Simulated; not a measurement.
# GaTa4Se8, r2SCAN: a self-consistent calculation at fixed positions

Program: an electronic-structure code (development build), plane waves with its own PAW datasets. The cell is disordered. It was generated, and needn't be a real material.

## Input

Lengths are in Å, energies in eV and positions fractional. Keys for the starting density, mixing and convergence are left out.

```yaml
crystal:
  lattice:
    - [5.882853, 0.960387, -0.946304]
    - [0.029475, 7.31885, -1.408729]
    - [-0.165025, 0.084558, 6.955806]
  atoms:
    - { symbol: Ga, position: [0.772305, 0.869238, 0.505961] }
    - { symbol: Ta, position: [0.558747, 0.683183, 0.109728] }
    - { symbol: Ta, position: [0.378826, 0.324333, 0.431626] }
    - { symbol: Ta, position: [0.143242, 0.037415, 0.087998] }
    - { symbol: Ta, position: [0.289651, 0.347604, 0.884239] }
    - { symbol: Se, position: [0.119282, 0.045205, 0.51423] }
    - { symbol: Se, position: [0.040866, 0.718738, 0.23334] }
    - { symbol: Se, position: [0.405914, 0.720459, 0.499797] }
    - { symbol: Se, position: [0.496696, 0.948673, 0.824364] }
    - { symbol: Se, position: [0.771351, 0.168227, 0.779782] }
    - { symbol: Se, position: [0.693113, 0.055209, 0.201271] }
    - { symbol: Se, position: [0.732484, 0.506432, 0.701931] }
    - { symbol: Se, position: [0.049109, 0.715714, 0.795572] }
kpoints:
  mp_grid: { grid: [3, 3, 3], shift: [0.0, 0.0, 0.5] }
magnetization:
  spin_polarized: false
scf:
  occupations: { method: fermi_dirac }
  lower_state_search: "off"
hamiltonian:
  pseudopotentials: { kind: paw }
  xc: r2scan
basis:
  ecutwfc: 500
```

## Result

- Free energy: -87382.6413 eV per cell, -6721.7416 eV per atom (its zero depends on the PAW datasets)
- Energy extrapolated to zero smearing: -87382.4662 eV per cell
- Valence electrons: 193
- k-points at the start of the run: 14
- Spin: not polarised

Electrons near each atom are the smooth valence density's integral over a sphere (radii in Å: Ga 1.40, Ta 1.40, Se 1.40). The spheres may overlap, only waves up to 11 Å⁻¹ are summed, and the values aren't ionic charges.

| Atom | Electrons |
|---|---|
| Ga 1 | 12.03 |
| Ta 2 | 10.71 |
| Ta 3 | 10.67 |
| Ta 4 | 10.75 |
| Ta 5 | 10.66 |
| Se 6 | 14.99 |
| Se 7 | 15.01 |
| Se 8 | 15.11 |
| Se 9 | 15.07 |
| Se 10 | 15.00 |
| Se 11 | 14.99 |
| Se 12 | 14.97 |
| Se 13 | 14.99 |

Long-wave Fourier components of the smooth valence density, as its integral over the cell times exp(-iG·r), in electrons:

| h k l | d, Å | Re | Im |
|---|---|---|---|
| 0 1 0 | 7.237 | 28.8 | 23.9 |
| 0 0 1 | 6.771 | -9.78 | 18.5 |
| 1 0 0 | 5.859 | -4.78 | 5.12 |
| 0 1 -1 | 5.357 | -9.14 | 3.05 |
| 1 1 0 | 4.968 | 7.77 | 13.0 |
| 1 0 -1 | 4.800 | 11.8 | 4.76 |
| 0 1 1 | 4.615 | 9.69 | -17.3 |
| 1 1 -1 | 4.529 | -25.1 | 9.76 |
| 1 -1 0 | 4.229 | 3.79 | -1.18 |
| 1 0 1 | 4.136 | -10.0 | -1.21 |
| 1 1 1 | 3.630 | 3.81 | 5.88 |
| 1 -1 -1 | 3.621 | -25.3 | 13.1 |
| 0 2 0 | 3.618 | -4.90 | -18.1 |
| 1 -1 1 | 3.553 | -10.5 | -16.1 |

This state isn't known to be the ground state.
